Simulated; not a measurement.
# OsNaO4, r2SCAN with spin-orbit coupling: a self-consistent calculation at fixed positions

Program: an electronic-structure code (development build), plane waves with its own PAW datasets. The cell is a known structure type with other elements put in, at an estimated volume. It was generated, and needn't be a real material.

## Input

Lengths are in Å, energies in eV and positions fractional. Keys for the starting density, mixing and convergence are left out.

```yaml
crystal:
  lattice:
    - [1.90856, 3.305719, 0.0]
    - [-1.90856, 3.305719, 0.0]
    - [0.0, -2.203813, 5.682886]
  atoms:
    - { symbol: Os, position: [0.0, 0.0, 0.0], spin: 2, spin_axis: [0.0, -0.36156, 0.93235] }
    - { symbol: Na, position: [0.5, 0.5, 0.5] }
    - { symbol: O, position: [0.1069, 0.1069, 0.3207] }
    - { symbol: O, position: [0.8931, 0.8931, 0.6793] }
    - { symbol: O, position: [0.3488, 0.3488, 0.0464] }
    - { symbol: O, position: [0.6512, 0.6512, 0.9536] }
kpoints:
  mp_grid: { grid: [6, 6, 3], shift: [0.5, 0.5, 0.0] }
magnetization:
  noncollinear: true
  spin_orbit: true
scf:
  occupations: { method: fermi_dirac, width: 0.0167 }
hamiltonian:
  pseudopotentials: { kind: paw_fr }
  xc: r2scan
total_charge: -1
basis:
  ecutwfc: 500
```

## Result

- Free energy: -15123.0240 eV per cell, -2520.5040 eV per atom (its zero depends on the PAW datasets)
- Energy extrapolated to zero smearing: -15123.0219 eV per cell
- Valence electrons: 50
- k-points at the start of the run: 33
- Spin: spinor wavefunctions
- Total spin moment of the cell: about (0.0, -0.5, 1.4) μB

Electrons near each atom are the smooth valence density's integral over a sphere (radii in Å: Os 1.40, Na 1.40, O 0.95). The spheres may overlap, only waves up to 11 Å⁻¹ are summed, and the values aren't ionic charges. The spin moments are the program's own, under a smooth weight round each atom that overlaps its neighbours', so an atom can show some of a neighbour's spin and they needn't add up to the total.

| Atom | Electrons | Spin moment (x, y, z), μB |
|---|---|---|
| Os 1 | 15.37 | 0.00, -0.27, 0.74 |
| Na 2 | 8.42 | 0.00, -0.01, 0.02 |
| O 3 | 5.77 | 0.00, -0.11, 0.29 |
| O 4 | 5.77 | 0.00, -0.11, 0.29 |
| O 5 | 5.64 | 0.00, -0.03, 0.07 |
| O 6 | 5.64 | 0.00, -0.03, 0.07 |

Long-wave Fourier components of the smooth valence density, as its integral over the cell times exp(-iG·r), in electrons:

| h k l | d, Å | Re | Im |
|---|---|---|---|
| 0 0 1 | 5.683 | 11.0 | 0.00 |
| 0 1 0 | 3.245 | 4.60 | 0.00 |
| 1 0 0 | 3.245 | 4.60 | 0.00 |
| 1 1 -1 | 3.245 | 4.60 | 0.00 |
| 0 1 -1 | 3.082 | 14.9 | 0.00 |
| 1 0 -1 | 3.082 | 14.9 | 0.00 |
| 1 1 0 | 3.082 | 14.9 | 0.00 |
| 0 0 2 | 2.841 | 16.5 | 0.00 |
| 0 1 1 | 2.612 | 0.20 | 0.00 |
| 1 0 1 | 2.612 | 0.20 | 0.00 |
| 1 1 -2 | 2.612 | 0.19 | 0.00 |
| 0 1 -2 | 2.373 | -6.76 | 0.00 |
| 1 0 -2 | 2.373 | -6.76 | 0.00 |
| 1 1 1 | 2.373 | -6.76 | 0.00 |

This state isn't known to be the ground state.
